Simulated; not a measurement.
# CH4, PBE: a self-consistent calculation at fixed positions

Program: an electronic-structure code (development build), plane waves with its own PAW datasets. The system is an isolated atom, molecule or cluster in a periodic box.

## Input

Lengths are in Å, energies in eV and positions fractional. Keys for the starting density, mixing and convergence are left out.

```yaml
crystal:
  lattice:
    - [11.596285, 0.0, 0.0]
    - [0.0, 11.275481, 0.0]
    - [0.0, 0.0, 11.477046]
  atoms:
    - { symbol: C, position: [0.489771446, 0.503026415, 0.50978979] }
    - { symbol: H, position: [0.571786689, 0.536591076, 0.524116965] }
    - { symbol: H, position: [0.428213311, 0.559603368, 0.457413656] }
    - { symbol: H, position: [0.530159272, 0.440396632, 0.432662175] }
    - { symbol: H, position: [0.465998795, 0.445586679, 0.567337825] }
kpoints:
  mp_grid: { grid: [1, 1, 1], shift: [0.0, 0.0, 0.0] }
magnetization:
  spin_polarized: false
scf:
  occupations: { method: fixed }
  lower_state_search: "off"
hamiltonian:
  pseudopotentials: { kind: paw }
  xc: pbe
basis:
  ecutwfc: 420
```

## Result

- Free energy: -314.7158 eV per cell, -62.9432 eV per atom (its zero depends on the PAW datasets)
- Valence electrons: 8
- k-points at the start of the run: 1
- Spin: not polarised

Electrons near each atom are the smooth valence density's integral over a sphere (radii in Å: C 1.06, H 0.66). The spheres may overlap, only waves up to 11 Å⁻¹ are summed, and the values aren't ionic charges.

| Atom | Electrons |
|---|---|
| C 1 | 4.62 |
| H 2 | 0.94 |
| H 3 | 0.81 |
| H 4 | 0.74 |
| H 5 | 1.04 |

Long-wave Fourier components of the smooth valence density, as its integral over the cell times exp(-iG·r), in electrons:

| h k l | d, Å | Re | Im |
|---|---|---|---|
| 1 0 0 | 11.596 | -7.51 | -0.28 |
| 0 0 1 | 11.477 | -7.52 | 0.14 |
| 0 1 0 | 11.275 | -7.51 | -0.02 |
| 1 0 1 | 8.157 | 7.06 | 0.12 |
| 1 0 -1 | 8.157 | 7.06 | 0.40 |
| 1 1 0 | 8.084 | 7.11 | 0.32 |
| 1 -1 0 | 8.084 | 7.01 | 0.20 |
| 0 1 1 | 8.043 | 7.07 | -0.16 |
| 0 1 -1 | 8.043 | 7.05 | 0.13 |
| 1 1 1 | 6.609 | -6.70 | -0.20 |
| 1 1 -1 | 6.609 | -6.68 | -0.32 |
| 1 -1 1 | 6.609 | -6.59 | 0.02 |
| 1 -1 -1 | 6.609 | -6.60 | -0.45 |
| 2 0 0 | 5.798 | 6.23 | 0.49 |

This state isn't known to be the ground state.
